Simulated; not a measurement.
# Zr4O11Ba4, r2SCAN: a self-consistent calculation at fixed positions

Program: an electronic-structure code (development build), plane waves with its own PAW datasets. The cell is a crystal's, with a point defect. It was generated, and needn't be a real material.

## Input

Lengths are in Å, energies in eV and positions fractional. Keys for the starting density, mixing and convergence are left out.

```yaml
crystal:
  lattice:
    - [4.20394936, 4.20394936, 0.0]
    - [-4.20394936, 4.20394936, 0.0]
    - [0.0, 0.0, 8.40789872]
  atoms:
    - { symbol: Zr, position: [0.0, 0.0, 0.0] }
    - { symbol: Zr, position: [0.0, 0.0, 0.5] }
    - { symbol: Zr, position: [0.5, 0.5, 0.0], spin: 0.5 }
    - { symbol: Zr, position: [0.5, 0.5, 0.5], spin: 0.5 }
    - { symbol: O, position: [0.25, 0.75, 0.0] }
    - { symbol: O, position: [0.25, 0.75, 0.5] }
    - { symbol: O, position: [0.75, 0.25, 0.0] }
    - { symbol: O, position: [0.75, 0.25, 0.5] }
    - { symbol: O, position: [0.25, 0.25, 0.0] }
    - { symbol: O, position: [0.25, 0.25, 0.5] }
    - { symbol: O, position: [0.75, 0.75, 0.0] }
    - { symbol: O, position: [0.75, 0.75, 0.5] }
    - { symbol: O, position: [0.0, 0.0, 0.25] }
    - { symbol: O, position: [0.0, 0.0, 0.75] }
    - { symbol: O, position: [0.5, 0.5, 0.25] }
    - { symbol: Ba, position: [0.5, 0.0, 0.25] }
    - { symbol: Ba, position: [0.5, 0.0, 0.75] }
    - { symbol: Ba, position: [0.0, 0.5, 0.25] }
    - { symbol: Ba, position: [0.0, 0.5, 0.75] }
kpoints:
  mp_grid: { grid: [3, 3, 2], shift: [0.0, 0.0, 0.5] }
magnetization:
  spin_polarized: true
scf:
  occupations: { method: fermi_dirac, width: 0.0348 }
hamiltonian:
  pseudopotentials: { kind: paw }
  xc: r2scan
basis:
  ecutwfc: 500
total_charge: 1
```

## Result

- Free energy: -46940.9847 eV per cell, -2470.5781 eV per atom (its zero depends on the PAW datasets)
- Energy extrapolated to zero smearing: -46940.9847 eV per cell
- Valence electrons: 153
- k-points at the start of the run: 3
- Spin: collinear
- Total spin moment of the cell: about 1.0 μB

Electrons near each atom are the smooth valence density's integral over a sphere (radii in Å: Zr 1.40, O 0.95, Ba 1.40). The spheres may overlap, only waves up to 11 Å⁻¹ are summed, and the values aren't ionic charges. The spin moments are the program's own, from other spheres that don't overlap.

| Atom | Electrons | Spin moment, μB |
|---|---|---|
| Zr 1 | 10.33 | 0.00 |
| Zr 2 | 10.33 | 0.00 |
| Zr 3 | 10.21 | 0.05 |
| Zr 4 | 10.21 | 0.05 |
| O 5 | 5.74 | 0.01 |
| O 6 | 5.74 | 0.01 |
| O 7 | 5.74 | 0.01 |
| O 8 | 5.74 | 0.01 |
| O 9 | 5.74 | 0.01 |
| O 10 | 5.74 | 0.01 |
| O 11 | 5.74 | 0.01 |
| O 12 | 5.74 | 0.01 |
| O 13 | 5.74 | 0.00 |
| O 14 | 5.74 | 0.00 |
| O 15 | 5.72 | 0.04 |
| Ba 16 | 7.34 | 0.00 |
| Ba 17 | 7.35 | 0.03 |
| Ba 18 | 7.34 | 0.00 |
| Ba 19 | 7.35 | 0.03 |

Long-wave Fourier components of the smooth valence density, as its integral over the cell times exp(-iG·r), in electrons:

| h k l | d, Å | Re | Im |
|---|---|---|---|
| 0 0 1 | 8.408 | 0.00 | -5.91 |
| 0 1 0 | 5.945 | 5.77 | 0.00 |
| 1 0 0 | 5.945 | 5.77 | 0.00 |
| 0 1 1 | 4.854 | 0.00 | 5.54 |
| 0 1 -1 | 4.854 | 0.00 | -5.54 |
| 1 0 1 | 4.854 | 0.00 | 5.54 |
| 1 0 -1 | 4.854 | 0.00 | -5.54 |
| 0 0 2 | 4.204 | 36.2 | 0.00 |
| 1 1 0 | 4.204 | 25.5 | 0.00 |
| 1 -1 0 | 4.204 | 25.5 | 0.00 |
| 1 1 1 | 3.760 | 0.00 | -5.09 |
| 1 1 -1 | 3.760 | 0.00 | 5.09 |
| 1 -1 1 | 3.760 | 0.00 | -5.09 |
| 1 -1 -1 | 3.760 | 0.00 | 5.09 |

This state isn't known to be the ground state.
